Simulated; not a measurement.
# Ge2Ca4, PBE: a self-consistent calculation at fixed positions

Program: an electronic-structure code (development build), plane waves with its own PAW datasets. The cell is strained, with displaced atoms. It was generated, and needn't be a real material.

## Input

Lengths are in Å, energies in eV and positions fractional. Keys for the starting density, mixing and convergence are left out.

```yaml
crystal:
  lattice:
    - [2.715922, 4.77766, -0.000138]
    - [-2.786061, 4.818155, -0.00587]
    - [0.007464, -0.004516, 7.184761]
  atoms:
    - { symbol: Ge, position: [0.364513, 0.32945, 0.284525] }
    - { symbol: Ge, position: [0.645373, 0.645709, 0.810119] }
    - { symbol: Ca, position: [0.940686, 0.071839, 0.957636] }
    - { symbol: Ca, position: [0.053206, 0.904741, 0.54482] }
    - { symbol: Ca, position: [0.379366, 0.324376, 0.825382] }
    - { symbol: Ca, position: [0.633935, 0.671541, 0.275057] }
kpoints:
  mp_grid: { grid: [4, 4, 3], shift: [0.5, 0.0, 0.0] }
magnetization:
  spin_polarized: false
scf:
  occupations: { method: fermi_dirac, width: 0.0228 }
  lower_state_search: "off"
hamiltonian:
  pseudopotentials: { kind: paw }
  xc: pbe
basis:
  ecutwfc: 420
```

## Result

- Free energy: -15858.8281 eV per cell, -2643.1380 eV per atom (its zero depends on the PAW datasets)
- Energy extrapolated to zero smearing: -15858.8266 eV per cell
- Valence electrons: 68
- k-points at the start of the run: 24
- Spin: not polarised

Electrons near each atom are the smooth valence density's integral over a sphere (radii in Å: Ge 1.40, Ca 1.40). The spheres may overlap, only waves up to 11 Å⁻¹ are summed, and the values aren't ionic charges.

| Atom | Electrons |
|---|---|
| Ge 1 | 12.70 |
| Ge 2 | 12.78 |
| Ca 3 | 8.46 |
| Ca 4 | 8.37 |
| Ca 5 | 8.47 |
| Ca 6 | 8.38 |

Long-wave Fourier components of the smooth valence density, as its integral over the cell times exp(-iG·r), in electrons:

| h k l | d, Å | Re | Im |
|---|---|---|---|
| 0 0 1 | 7.185 | 4.67 | 3.20 |
| 0 1 0 | 4.803 | -7.10 | -0.21 |
| 1 1 0 | 4.798 | 2.86 | 1.20 |
| 1 0 0 | 4.743 | -11.7 | 1.19 |
| 0 1 -1 | 3.998 | 5.06 | -7.37 |
| 1 1 -1 | 3.992 | -8.38 | -9.81 |
| 0 1 1 | 3.989 | -8.59 | -2.35 |
| 1 1 1 | 3.987 | 7.39 | 0.79 |
| 1 0 1 | 3.960 | -9.92 | 11.0 |
| 1 0 -1 | 3.956 | 4.85 | 2.38 |
| 0 0 2 | 3.592 | -16.4 | 18.8 |
| 0 1 -2 | 2.880 | 16.4 | 9.34 |
| 1 1 -2 | 2.877 | 15.4 | 6.06 |
| 1 1 2 | 2.874 | 17.1 | -3.53 |

This state isn't known to be the ground state.
